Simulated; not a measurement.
# O9Co4Cl, a composed functional: a self-consistent calculation at fixed positions

Program: an electronic-structure code (development build), plane waves with its own PAW datasets. The system is an isolated atom, molecule or cluster in a periodic box.

## Input

Lengths are in Å, energies in eV and positions fractional. Keys for the starting density, mixing and convergence are left out.

```yaml
crystal:
  lattice:
    - [13.686278, 0.0, 0.0]
    - [0.0, 13.782587, 0.0]
    - [0.0, 0.0, 11.984356]
  atoms:
    - { symbol: O, position: [0.597302878, 0.718222428, 0.387699486] }
    - { symbol: O, position: [0.691078464, 0.526553897, 0.324057788] }
    - { symbol: Co, position: [0.66732809, 0.61034093, 0.450215878], spin: 3 }
    - { symbol: Cl, position: [0.513618974, 0.513685792, 0.462987677] }
    - { symbol: O, position: [0.283760421, 0.550436096, 0.409147988] }
    - { symbol: O, position: [0.379007632, 0.359416733, 0.339628968] }
    - { symbol: Co, position: [0.356564656, 0.444173915, 0.46717204], spin: 3 }
    - { symbol: O, position: [0.646564233, 0.626955114, 0.614293124] }
    - { symbol: O, position: [0.332822069, 0.461007274, 0.629915055] }
    - { symbol: O, position: [0.716239579, 0.460208059, 0.530659401] }
    - { symbol: O, position: [0.58464331, 0.281777572, 0.469921746] }
    - { symbol: O, position: [0.554229239, 0.353992478, 0.675942212] }
    - { symbol: Co, position: [0.63760302, 0.398067753, 0.396324691], spin: 3 }
    - { symbol: Co, position: [0.598896306, 0.49140937, 0.643524013], spin: 3 }
kpoints:
  mp_grid: { grid: [1, 1, 1], shift: [0.0, 0.0, 0.0] }
magnetization:
  spin_polarized: true
scf:
  occupations: { method: fermi_dirac, width: 0.0287 }
hamiltonian:
  pseudopotentials: { kind: paw }
  xc: { exchange: r2scan, correlation: pbe }
total_charge: 1
basis:
  ecutwfc: 500
```

## Result

- Free energy: -26686.8919 eV per cell, -1906.2066 eV per atom (its zero depends on the PAW datasets)
- Energy extrapolated to zero smearing: -26686.8733 eV per cell
- Valence electrons: 128
- k-points at the start of the run: 1
- Spin: collinear
- Total spin moment of the cell: about 12.7 μB

Electrons near each atom are the smooth valence density's integral over a sphere (radii in Å: O 0.95, Co 1.39, Cl 1.28). The spheres may overlap, only waves up to 11 Å⁻¹ are summed, and the values aren't ionic charges. The spin moments are the program's own, from other spheres that don't overlap.

| Atom | Electrons | Spin moment, μB |
|---|---|---|
| O 1 | 5.23 | -1.31 |
| O 2 | 5.41 | -0.76 |
| Co 3 | 16.48 | -2.45 |
| Cl 4 | 6.33 | 0.09 |
| O 5 | 5.25 | 1.31 |
| O 6 | 5.27 | 1.20 |
| Co 7 | 16.53 | 2.67 |
| O 8 | 5.40 | 0.75 |
| O 9 | 5.26 | 1.24 |
| O 10 | 5.39 | 0.90 |
| O 11 | 5.23 | 1.28 |
| O 12 | 5.22 | 1.32 |
| Co 13 | 16.07 | 2.56 |
| Co 14 | 16.07 | 2.62 |

Long-wave Fourier components of the smooth valence density, as its integral over the cell times exp(-iG·r), in electrons:

| h k l | d, Å | Re | Im |
|---|---|---|---|
| 0 1 0 | 13.783 | -101 | -10.3 |
| 1 0 0 | 13.686 | -80.1 | 33.2 |
| 0 0 1 | 11.984 | -99.1 | -10.8 |
| 1 1 0 | 9.711 | 51.4 | -12.0 |
| 1 -1 0 | 9.711 | 70.8 | -32.6 |
| 0 1 1 | 9.044 | 78.6 | 11.1 |
| 0 1 -1 | 9.044 | 77.7 | 1.43 |
| 1 0 1 | 9.016 | 61.8 | -21.8 |
| 1 0 -1 | 9.016 | 60.3 | -27.1 |
| 1 1 1 | 7.545 | -38.4 | 11.9 |
| 1 1 -1 | 7.545 | -39.0 | 5.22 |
| 1 -1 1 | 7.545 | -53.2 | 20.6 |
| 1 -1 -1 | 7.545 | -55.6 | 22.9 |
| 0 2 0 | 6.891 | 47.6 | 15.7 |

This state isn't known to be the ground state.
